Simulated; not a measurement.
# ReO6YSr2, RPBE: a self-consistent calculation at fixed positions

Program: an electronic-structure code (development build), plane waves with its own PAW datasets. The cell is disordered. It was generated, and needn't be a real material.

## Input

Lengths are in Å, energies in eV and positions fractional. Keys for the starting density, mixing and convergence are left out.

```yaml
crystal:
  lattice:
    - [5.775432, 0.249129, 0.247646]
    - [-0.843338, 4.452947, -0.096856]
    - [0.430952, 0.585428, 5.494351]
  atoms:
    - { symbol: Re, position: [0.008489, 0.717201, 0.654838] }
    - { symbol: O, position: [0.336717, 0.212573, 0.90606] }
    - { symbol: O, position: [0.296896, 0.106235, 0.330868] }
    - { symbol: O, position: [0.098964, 0.323265, 0.478964] }
    - { symbol: O, position: [0.555218, 0.16656, 0.070156] }
    - { symbol: O, position: [0.314547, 0.490664, 0.688773] }
    - { symbol: O, position: [0.263598, 0.126507, 0.633973] }
    - { symbol: "Y", position: [0.685203, 0.159804, 0.631652] }
    - { symbol: Sr, position: [0.372971, 0.638968, 0.156637] }
    - { symbol: Sr, position: [0.940019, 0.014775, 0.115011] }
kpoints:
  mp_grid: { grid: [3, 4, 4], shift: [0.0, 0.0, 0.0] }
magnetization:
  spin_polarized: false
scf:
  occupations: { method: fermi_dirac }
  lower_state_search: "off"
hamiltonian:
  pseudopotentials: { kind: paw }
  xc: rpbe
total_charge: 1
basis:
  ecutwfc: 420
```

## Result

- Free energy: -25246.4199 eV per cell, -2524.6420 eV per atom (its zero depends on the PAW datasets)
- Energy extrapolated to zero smearing: -25246.2939 eV per cell
- Valence electrons: 81
- k-points at the start of the run: 26
- Spin: not polarised

Electrons near each atom are the smooth valence density's integral over a sphere (radii in Å: Re 1.40, O 0.95, Y 1.40, Sr 1.40). The spheres may overlap, only waves up to 11 Å⁻¹ are summed, and the values aren't ionic charges.

| Atom | Electrons |
|---|---|
| Re 1 | 13.45 |
| O 2 | 5.61 |
| O 3 | 5.58 |
| O 4 | 5.61 |
| O 5 | 5.57 |
| O 6 | 5.54 |
| O 7 | 5.63 |
| Y 8 | 8.88 |
| Sr 9 | 8.16 |
| Sr 10 | 8.20 |

Long-wave Fourier components of the smooth valence density, as its integral over the cell times exp(-iG·r), in electrons:

| h k l | d, Å | Re | Im |
|---|---|---|---|
| 1 0 0 | 5.672 | 3.10 | -17.2 |
| 0 0 1 | 5.478 | -6.89 | 9.36 |
| 0 1 0 | 4.468 | 8.04 | -12.1 |
| 1 0 1 | 4.239 | -11.5 | 9.32 |
| 1 -1 0 | 3.807 | 3.23 | -5.89 |
| 1 0 -1 | 3.697 | -10.6 | -1.73 |
| 0 1 1 | 3.622 | 3.59 | -4.83 |
| 0 1 -1 | 3.323 | 4.36 | 5.65 |
| 1 1 0 | 3.273 | -2.94 | 17.3 |
| 1 -1 1 | 3.151 | 11.3 | -1.05 |
| 1 -1 -1 | 3.102 | -4.61 | 4.04 |
| 1 1 1 | 3.005 | -4.76 | -3.23 |
| 2 0 0 | 2.836 | -0.35 | 6.36 |
| 0 0 2 | 2.739 | -1.57 | -21.0 |

This state isn't known to be the ground state.
